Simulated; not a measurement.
# NdMg, PBE: a self-consistent calculation at fixed positions

Program: an electronic-structure code (development build), plane waves with its own PAW datasets. The cell is a known structure type with other elements put in, then strained and with its atoms displaced. It was generated, and needn't be a real material.

## Input

Lengths are in Å, energies in eV and positions fractional. Keys for the starting density, mixing and convergence are left out.

```yaml
crystal:
  lattice:
    - [3.955948, -0.01446, 0.007451]
    - [-0.01446, 3.78685, -0.08019]
    - [0.007451, -0.08019, 3.661429]
  atoms:
    - { symbol: Nd, position: [0.58492, 0.524286, 0.474156] }
    - { symbol: Mg, position: [0.970115, 0.897226, 0.957605] }
kpoints:
  mp_grid: { grid: [5, 5, 5], shift: [0.5, 0.0, 0.5] }
magnetization:
  spin_polarized: false
scf:
  occupations: { method: fermi_dirac }
  lower_state_search: "off"
hamiltonian:
  pseudopotentials: { kind: paw }
  xc: pbe
basis:
  ecutwfc: 420
```

## Result

- Free energy: -9252.3216 eV per cell, -4626.1608 eV per atom (its zero depends on the PAW datasets)
- Energy extrapolated to zero smearing: -9252.0151 eV per cell
- Valence electrons: 24
- k-points at the start of the run: 63
- Spin: not polarised

Electrons near each atom are the smooth valence density's integral over a sphere (radii in Å: Nd 1.40, Mg 1.40). The spheres may overlap, only waves up to 11 Å⁻¹ are summed, and the values aren't ionic charges.

| Atom | Electrons |
|---|---|
| Nd 1 | 11.61 |
| Mg 2 | 9.11 |

Long-wave Fourier components of the smooth valence density, as the integral over the cell of the density times exp(-iG·r), in electrons:

| h k l | d, Å | Re | Im |
|---|---|---|---|
| 1 0 0 | 3.956 | 0.37 | 5.97 |
| 0 1 0 | 3.784 | -2.00 | 6.05 |
| 0 0 1 | 3.659 | -0.50 | 0.74 |
| 1 -1 0 | 2.745 | 11.5 | -5.15 |
| 1 1 0 | 2.724 | 8.92 | 1.37 |
| 1 0 1 | 2.691 | 11.2 | 0.93 |
| 0 1 -1 | 2.689 | 11.5 | 0.76 |
| 1 0 -1 | 2.681 | 10.9 | -4.09 |
| 0 1 1 | 2.576 | 9.27 | 5.23 |
| 1 -1 1 | 2.232 | 1.93 | -0.26 |
| 1 1 -1 | 2.216 | 2.36 | 6.31 |
| 1 -1 -1 | 2.161 | 1.16 | -1.97 |
| 1 1 1 | 2.156 | -0.67 | 7.22 |
| 2 0 0 | 1.978 | 6.77 | -0.70 |

This state isn't known to be the ground state. Spin polarisation was switched off, and a magnetic state may lie much lower.
